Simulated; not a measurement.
# RuBr2, r2SCAN: a self-consistent calculation at fixed positions

Program: an electronic-structure code (development build), plane waves with its own PAW datasets. The cell is a known structure type with other elements put in, at an estimated volume. It was generated, and needn't be a real material.

## Input

Lengths are in Å, energies in eV and positions fractional. Keys for the starting density, mixing and convergence are left out.

```yaml
crystal:
  lattice:
    - [1.877352, 3.251666, 0.0]
    - [-1.877352, 3.251666, 0.0]
    - [0.0, 0.0, 6.244236]
  atoms:
    - { symbol: Ru, position: [0.0, 0.0, 0.0] }
    - { symbol: Br, position: [0.33333, 0.33334, 0.25] }
    - { symbol: Br, position: [0.66667, 0.66666, 0.75] }
kpoints:
  mp_grid: { grid: [6, 6, 3], shift: [0.0, 0.0, 0.0] }
magnetization:
  spin_polarized: false
scf:
  occupations: { method: cold, width: 0.0201 }
  lower_state_search: "off"
hamiltonian:
  pseudopotentials: { kind: paw }
  xc: r2scan
basis:
  ecutwfc: 500
```

## Result

- Free energy: -11476.8096 eV per cell, -3825.6032 eV per atom (its zero depends on the PAW datasets)
- Energy extrapolated to zero smearing: -11476.8096 eV per cell
- Valence electrons: 30
- k-points at the start of the run: 17
- Spin: not polarised

Electrons near each atom are the smooth valence density's integral over a sphere (radii in Å: Ru 1.40, Br 1.40). The spheres may overlap, only waves up to 11 Å⁻¹ are summed, and the values aren't ionic charges.

| Atom | Electrons |
|---|---|
| Ru 1 | 14.79 |
| Br 2 | 6.08 |
| Br 3 | 6.08 |

Long-wave Fourier components of the smooth valence density, as its integral over the cell times exp(-iG·r), in electrons:

| h k l | d, Å | Re | Im |
|---|---|---|---|
| 0 0 1 | 6.244 | 14.0 | 0.00 |
| 1 1 0 | 3.252 | 7.08 | 0.00 |
| 0 1 0 | 3.252 | 7.08 | 0.00 |
| 1 0 0 | 3.252 | 7.08 | 0.00 |
| 0 0 2 | 3.122 | 3.96 | 0.00 |
| 1 1 1 | 2.884 | 13.8 | 0.00 |
| 1 1 -1 | 2.884 | 4.76 | 0.00 |
| 0 1 1 | 2.884 | 4.76 | 0.00 |
| 0 1 -1 | 2.884 | 13.8 | 0.00 |
| 1 0 1 | 2.884 | 4.76 | 0.00 |
| 1 0 -1 | 2.884 | 13.8 | 0.00 |
| 0 1 2 | 2.252 | 8.31 | 0.00 |
| 0 1 -2 | 2.252 | 8.22 | 0.00 |
| 1 0 2 | 2.252 | 8.31 | 0.00 |

This state isn't known to be the ground state.
